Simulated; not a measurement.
# K2Zn2Sb2, PBE with spin-orbit coupling: a self-consistent calculation at fixed positions

Program: an electronic-structure code (development build), plane waves with its own PAW datasets. The cell is strained, with displaced atoms. It was generated, and needn't be a real material.

## Input

Lengths are in Å, energies in eV and positions fractional. Keys for the starting density, mixing and convergence are left out.

```yaml
crystal:
  lattice:
    - [4.348025, -0.082401, 0.08979]
    - [-2.245374, 3.902802, -0.073414]
    - [0.207664, -0.076162, 10.819377]
  atoms:
    - { symbol: K, position: [0.964547, 0.973888, 0.014459] }
    - { symbol: K, position: [0.017987, 0.000198, 0.51473] }
    - { symbol: Zn, position: [0.369088, 0.677983, 0.73529] }
    - { symbol: Zn, position: [0.663721, 0.320051, 0.26071] }
    - { symbol: Sb, position: [0.325988, 0.658595, 0.245854] }
    - { symbol: Sb, position: [0.676634, 0.286463, 0.74161] }
kpoints:
  mp_grid: { grid: [5, 5, 2], shift: [0.0, 0.0, 0.5] }
magnetization:
  noncollinear: true
  spin_orbit: true
scf:
  occupations: { method: fermi_dirac }
hamiltonian:
  pseudopotentials: { kind: paw_fr }
  xc: pbe
basis:
  ecutwfc: 420
```

## Result

- Free energy: -22689.4044 eV per cell, -3781.5674 eV per atom (its zero depends on the PAW datasets)
- Energy extrapolated to zero smearing: -22689.3987 eV per cell
- Valence electrons: 72
- k-points at the start of the run: 25
- Spin: spinor wavefunctions, with every site's spin moment under 0.01 μB

Electrons near each atom are the smooth valence density's integral over a sphere (radii in Å: K 1.40, Zn 1.40, Sb 1.40). The spheres may overlap, only waves up to 11 Å⁻¹ are summed, and the values aren't ionic charges.

| Atom | Electrons |
|---|---|
| K 1 | 7.83 |
| K 2 | 7.84 |
| Zn 3 | 11.41 |
| Zn 4 | 11.37 |
| Sb 5 | 13.32 |
| Sb 6 | 13.33 |

Long-wave Fourier components of the smooth valence density, as the integral over the cell of the density times exp(-iG·r), in electrons:

| h k l | d, Å | Re | Im |
|---|---|---|---|
| 0 0 1 | 10.812 | -2.24 | -0.03 |
| 0 0 2 | 5.406 | -31.8 | -5.13 |
| 0 1 0 | 3.859 | -4.35 | -0.52 |
| 1 -1 0 | 3.846 | -10.2 | 3.12 |
| 1 0 0 | 3.727 | -8.91 | 1.88 |
| 1 -1 1 | 3.672 | 0.39 | 0.26 |
| 0 1 -1 | 3.650 | -1.70 | -1.69 |
| 0 1 1 | 3.619 | 2.71 | 4.69 |
| 0 0 3 | 3.604 | 5.19 | 0.30 |
| 1 -1 -1 | 3.577 | 1.65 | 2.30 |
| 1 0 1 | 3.553 | -2.56 | -0.02 |
| 1 0 -1 | 3.494 | 4.23 | 2.59 |
| 1 -1 2 | 3.197 | 32.4 | -4.26 |
| 0 1 -2 | 3.161 | 22.7 | 3.38 |

This state isn't known to be the ground state.
